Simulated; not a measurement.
# Os3H, a composed functional: a self-consistent calculation at fixed positions

Program: an electronic-structure code (development build), plane waves with its own PAW datasets. The cell is a known structure type with other elements put in, then strained and with its atoms displaced. It was generated, and needn't be a real material.

## Input

Lengths are in Å, energies in eV and positions fractional. Keys for the starting density, mixing and convergence are left out.

```yaml
crystal:
  lattice:
    - [3.641618, 0.003694, -0.002175]
    - [0.003694, 3.652621, -0.001066]
    - [-0.002175, -0.001066, 3.661472]
  atoms:
    - { symbol: Os, position: [0.019716, 0.467289, 0.501904] }
    - { symbol: Os, position: [0.501727, 0.009766, 0.512338] }
    - { symbol: Os, position: [0.475019, 0.472034, 0.985224] }
    - { symbol: H, position: [0.000615, 0.016663, 0.987442] }
kpoints:
  mp_grid: { grid: [5, 5, 5], shift: [0.0, 0.0, 0.0] }
magnetization:
  spin_polarized: false
scf:
  occupations: { method: methfessel_paxton, width: 0.0481 }
  lower_state_search: "off"
hamiltonian:
  pseudopotentials: { kind: paw }
  xc: { exchange: { b88: 0.31, rpbe: 0.69 }, correlation: pbe }
basis:
  ecutwfc: 420
```

## Result

- Free energy: -34227.1050 eV per cell, -8556.7762 eV per atom (its zero depends on the PAW datasets)
- Energy extrapolated to zero smearing: -34227.1051 eV per cell
- Valence electrons: 49
- k-points at the start of the run: 63
- Spin: not polarised

Electrons near each atom are the smooth valence density's integral over a sphere (radii in Å: Os 1.40, H 0.66). The spheres may overlap, only waves up to 11 Å⁻¹ are summed, and the values aren't ionic charges.

| Atom | Electrons |
|---|---|
| Os 1 | 15.39 |
| Os 2 | 15.37 |
| Os 3 | 15.37 |
| H 4 | 0.44 |

Long-wave Fourier components of the smooth valence density, as its integral over the cell times exp(-iG·r), in electrons:

| h k l | d, Å | Re | Im |
|---|---|---|---|
| 0 0 1 | 3.662 | -10.1 | 2.03 |
| 0 1 0 | 3.653 | -9.71 | -4.84 |
| 1 0 0 | 3.642 | -10.0 | -2.92 |
| 0 1 -1 | 2.587 | -7.28 | 0.87 |
| 0 1 1 | 2.585 | -6.91 | 0.52 |
| 1 0 -1 | 2.583 | -7.06 | 0.88 |
| 1 1 0 | 2.582 | -7.48 | 2.46 |
| 1 0 1 | 2.580 | -6.82 | -1.50 |
| 1 -1 0 | 2.576 | -6.66 | 1.99 |
| 1 1 -1 | 2.111 | 17.0 | 1.87 |
| 1 1 1 | 2.109 | 16.5 | 1.88 |
| 1 -1 -1 | 2.107 | 16.8 | -1.63 |
| 1 -1 1 | 2.107 | 16.8 | -1.56 |
| 0 0 2 | 1.831 | 12.9 | 0.09 |

This state isn't known to be the ground state.
